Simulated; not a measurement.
# Sr2Cu6P5, PBE: a self-consistent calculation at fixed positions

Program: an electronic-structure code (development build), plane waves with its own PAW datasets. The cell is strained, with displaced atoms. It was generated, and needn't be a real material.

## Input

Lengths are in Å, energies in eV and positions fractional. Keys for the starting density, mixing and convergence are left out.

```yaml
crystal:
  lattice:
    - [0.079517, 4.061846, -0.122468]
    - [4.082547, 0.079517, -0.099416]
    - [2.378707, 2.437382, -12.465061]
  atoms:
    - { symbol: Sr, position: [0.365657, 0.359052, 0.298796] }
    - { symbol: Sr, position: [0.654827, 0.651271, 0.710198] }
    - { symbol: Cu, position: [0.045811, 0.56272, 0.900597] }
    - { symbol: Cu, position: [0.570657, 0.060497, 0.896038] }
    - { symbol: Cu, position: [0.949336, 0.441911, 0.099062] }
    - { symbol: Cu, position: [0.472544, 0.939339, 0.101483] }
    - { symbol: Cu, position: [0.73868, 0.263484, 0.499543] }
    - { symbol: Cu, position: [0.255398, 0.732061, 0.500481] }
    - { symbol: P, position: [0.503796, 0.517594, 0.993895] }
    - { symbol: P, position: [0.095676, 0.101231, 0.795495] }
    - { symbol: P, position: [0.901632, 0.905223, 0.205458] }
    - { symbol: P, position: [0.217801, 0.217884, 0.601717] }
    - { symbol: P, position: [0.772807, 0.814157, 0.394241] }
kpoints:
  mp_grid: { grid: [5, 5, 2], shift: [0.0, 0.0, 0.0] }
magnetization:
  spin_polarized: false
scf:
  occupations: { method: fermi_dirac }
  lower_state_search: "off"
hamiltonian:
  pseudopotentials: { kind: paw }
  xc: pbe
basis:
  ecutwfc: 420
```

## Result

- Free energy: -50623.2273 eV per cell, -3894.0944 eV per atom (its zero depends on the PAW datasets)
- Energy extrapolated to zero smearing: -50623.1826 eV per cell
- Valence electrons: 159
- k-points at the start of the run: 26
- Spin: not polarised

Electrons near each atom are the smooth valence density's integral over a sphere (radii in Å: Sr 1.40, Cu 1.40, P 1.39). The spheres may overlap, only waves up to 11 Å⁻¹ are summed, and the values aren't ionic charges.

| Atom | Electrons |
|---|---|
| Sr 1 | 8.20 |
| Sr 2 | 8.20 |
| Cu 3 | 18.88 |
| Cu 4 | 18.89 |
| Cu 5 | 18.77 |
| Cu 6 | 18.72 |
| Cu 7 | 18.77 |
| Cu 8 | 18.82 |
| P 9 | 4.93 |
| P 10 | 4.79 |
| P 11 | 4.76 |
| P 12 | 4.81 |
| P 13 | 4.79 |

Long-wave Fourier components of the smooth valence density, as its integral over the cell times exp(-iG·r), in electrons:

| h k l | d, Å | Re | Im |
|---|---|---|---|
| 0 0 1 | 12.327 | 17.5 | 0.49 |
| 0 0 2 | 6.164 | 42.1 | 1.33 |
| 0 0 3 | 4.109 | -43.9 | -0.65 |
| 0 1 1 | 4.053 | -0.94 | 1.13 |
| 1 0 1 | 4.038 | -0.87 | 5.24 |
| 0 1 0 | 3.992 | -7.25 | 0.70 |
| 1 0 0 | 3.964 | -6.19 | 5.24 |
| 1 0 2 | 3.723 | 0.83 | 0.66 |
| 0 1 2 | 3.722 | -2.08 | 0.02 |
| 0 1 -1 | 3.586 | 5.00 | 1.00 |
| 1 0 -1 | 3.554 | 5.22 | 2.57 |
| 1 0 3 | 3.225 | 2.28 | -0.18 |
| 0 1 3 | 3.217 | -0.44 | -0.17 |
| 0 0 4 | 3.082 | -14.6 | -1.28 |

This state isn't known to be the ground state.
